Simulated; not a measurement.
# Si4O2N4, LC-ωPBE: a self-consistent calculation at fixed positions

Program: an electronic-structure code (development build), plane waves with its own PAW datasets. The cell is strained, with displaced atoms. It was generated, and needn't be a real material.

## Input

Lengths are in Å, energies in eV and positions fractional. Keys for the starting density, mixing and convergence are left out.

```yaml
crystal:
  lattice:
    - [4.305478, 2.652601, -0.023913]
    - [4.304133, -2.650417, -0.011512]
    - [0.019245, 0.010934, -4.741083]
  atoms:
    - { symbol: Si, position: [0.344789, 0.005763, 0.710558] }
    - { symbol: Si, position: [0.665917, 0.955109, 0.226528] }
    - { symbol: Si, position: [0.994097, 0.66144, 0.740914] }
    - { symbol: Si, position: [0.027848, 0.341523, 0.227568] }
    - { symbol: O, position: [0.222919, 0.784108, 0.75093] }
    - { symbol: O, position: [0.793799, 0.237652, 0.274892] }
    - { symbol: "N", position: [0.347164, 0.093059, 0.38421] }
    - { symbol: "N", position: [0.669669, 0.921524, 0.893043] }
    - { symbol: "N", position: [0.900166, 0.642777, 0.384896] }
    - { symbol: "N", position: [0.098019, 0.346874, 0.859408] }
kpoints:
  mp_grid: { grid: [2, 2, 2], shift: [0, 0, 0] }
magnetization:
  spin_polarized: false
scf:
  occupations: { method: gaussian, width: 0.0397 }
hamiltonian:
  pseudopotentials: { kind: paw }
  xc: lc_wpbe
basis:
  ecutwfc: 420
```

## Result

The hybrid ran on the mesh above. Its free energy and density were then corrected to a 4×4×4 mesh, by adding the change that a PBE run showed between the two meshes.

- Free energy: -5233.4797 eV per cell, -523.3480 eV per atom (its zero depends on the PAW datasets)
- Valence electrons: 48
- k-points at the start of the run: 8
- Spin: not polarised

Electrons near each atom are the smooth valence density's integral over a sphere (radii in Å: Si 1.40, O 0.95, N 1.02). The spheres may overlap, only waves up to 11 Å⁻¹ are summed, and the values aren't ionic charges.

| Atom | Electrons |
|---|---|
| Si 1 | 6.96 |
| Si 2 | 6.46 |
| Si 3 | 7.10 |
| Si 4 | 7.27 |
| O 5 | 6.15 |
| O 6 | 5.99 |
| N 7 | 5.61 |
| N 8 | 5.51 |
| N 9 | 5.58 |
| N 10 | 5.52 |

Long-wave Fourier components of the smooth valence density, as its integral over the cell times exp(-iG·r), in electrons:

| h k l | d, Å | Re | Im |
|---|---|---|---|
| 0 0 1 | 4.741 | -1.23 | 0.30 |
| 1 0 0 | 4.516 | 6.76 | 0.05 |
| 0 1 0 | 4.514 | 5.55 | -0.24 |
| 1 1 0 | 4.305 | -10.2 | -0.92 |
| 1 0 1 | 3.284 | 9.81 | 1.72 |
| 0 1 1 | 3.270 | -8.61 | -0.09 |
| 0 1 -1 | 3.269 | 9.44 | -1.14 |
| 1 0 -1 | 3.257 | -10.1 | 1.36 |
| 1 1 1 | 3.200 | -1.52 | 1.86 |
| 1 1 -1 | 3.174 | 1.27 | 0.95 |
| 1 -1 0 | 2.651 | -9.20 | -0.10 |
| 2 1 0 | 2.524 | -3.95 | -0.70 |
| 1 2 0 | 2.523 | -4.63 | 0.72 |
| 0 0 2 | 2.370 | -8.18 | 12.3 |

This state isn't known to be the ground state.
